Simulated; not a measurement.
# Bi4Ce2Au2, PBE: a self-consistent calculation at fixed positions

Program: an electronic-structure code (development build), plane waves with its own PAW datasets. The cell is strained, with displaced atoms. It was generated, and needn't be a real material.

## Input

Lengths are in Å, energies in eV and positions fractional. Keys for the starting density, mixing and convergence are left out.

```yaml
crystal:
  lattice:
    - [4.503868, 0.105322, 0.055617]
    - [0.105322, 4.56662, -0.062041]
    - [0.119422, -0.133216, 9.711965]
  atoms:
    - { symbol: Bi, position: [0.284791, 0.205885, 0.818863] }
    - { symbol: Bi, position: [0.803183, 0.832918, 0.195165] }
    - { symbol: Ce, position: [0.824997, 0.779373, 0.76666] }
    - { symbol: Ce, position: [0.300034, 0.279135, 0.210282] }
    - { symbol: Bi, position: [0.76515, 0.298343, 0.532579] }
    - { symbol: Bi, position: [0.263388, 0.73111, 0.47787] }
    - { symbol: Au, position: [0.739185, 0.295848, 0.001325] }
    - { symbol: Au, position: [0.304807, 0.76122, 0.989931] }
kpoints:
  mp_grid: { grid: [4, 4, 2], shift: [0.0, 0.5, 0.0] }
magnetization:
  spin_polarized: false
scf:
  occupations: { method: fermi_dirac }
  lower_state_search: "off"
hamiltonian:
  pseudopotentials: { kind: paw }
  xc: pbe
basis:
  ecutwfc: 420
```

## Result

- Free energy: -89038.6634 eV per cell, -11129.8329 eV per atom (its zero depends on the PAW datasets)
- Energy extrapolated to zero smearing: -89038.4636 eV per cell
- Valence electrons: 122
- k-points at the start of the run: 16
- Spin: not polarised

Electrons near each atom are the smooth valence density's integral over a sphere (radii in Å: Bi 1.40, Ce 1.40, Au 1.40). The spheres may overlap, only waves up to 11 Å⁻¹ are summed, and the values aren't ionic charges.

| Atom | Electrons |
|---|---|
| Bi 1 | 13.09 |
| Bi 2 | 13.00 |
| Ce 3 | 9.45 |
| Ce 4 | 9.46 |
| Bi 5 | 12.92 |
| Bi 6 | 12.91 |
| Au 7 | 18.02 |
| Au 8 | 18.02 |

Long-wave Fourier components of the smooth valence density, as its integral over the cell times exp(-iG·r), in electrons:

| h k l | d, Å | Re | Im |
|---|---|---|---|
| 0 0 1 | 9.707 | 23.0 | 1.70 |
| 0 0 2 | 4.853 | 21.4 | -0.49 |
| 0 1 0 | 4.562 | 0.69 | -0.02 |
| 1 0 0 | 4.499 | -3.69 | 0.05 |
| 0 1 -1 | 4.174 | -2.56 | -2.00 |
| 1 0 1 | 4.122 | -2.65 | -0.94 |
| 0 1 1 | 4.084 | 10.4 | -2.22 |
| 1 0 -1 | 4.043 | -9.31 | -0.93 |
| 0 1 -2 | 3.372 | -11.4 | -0.50 |
| 1 0 2 | 3.342 | 8.94 | -3.65 |
| 1 1 0 | 3.281 | 17.4 | 0.85 |
| 0 1 2 | 3.278 | -10.9 | 0.81 |
| 1 0 -2 | 3.258 | -22.5 | 2.37 |
| 0 0 3 | 3.236 | -10.8 | 4.42 |

This state isn't known to be the ground state.
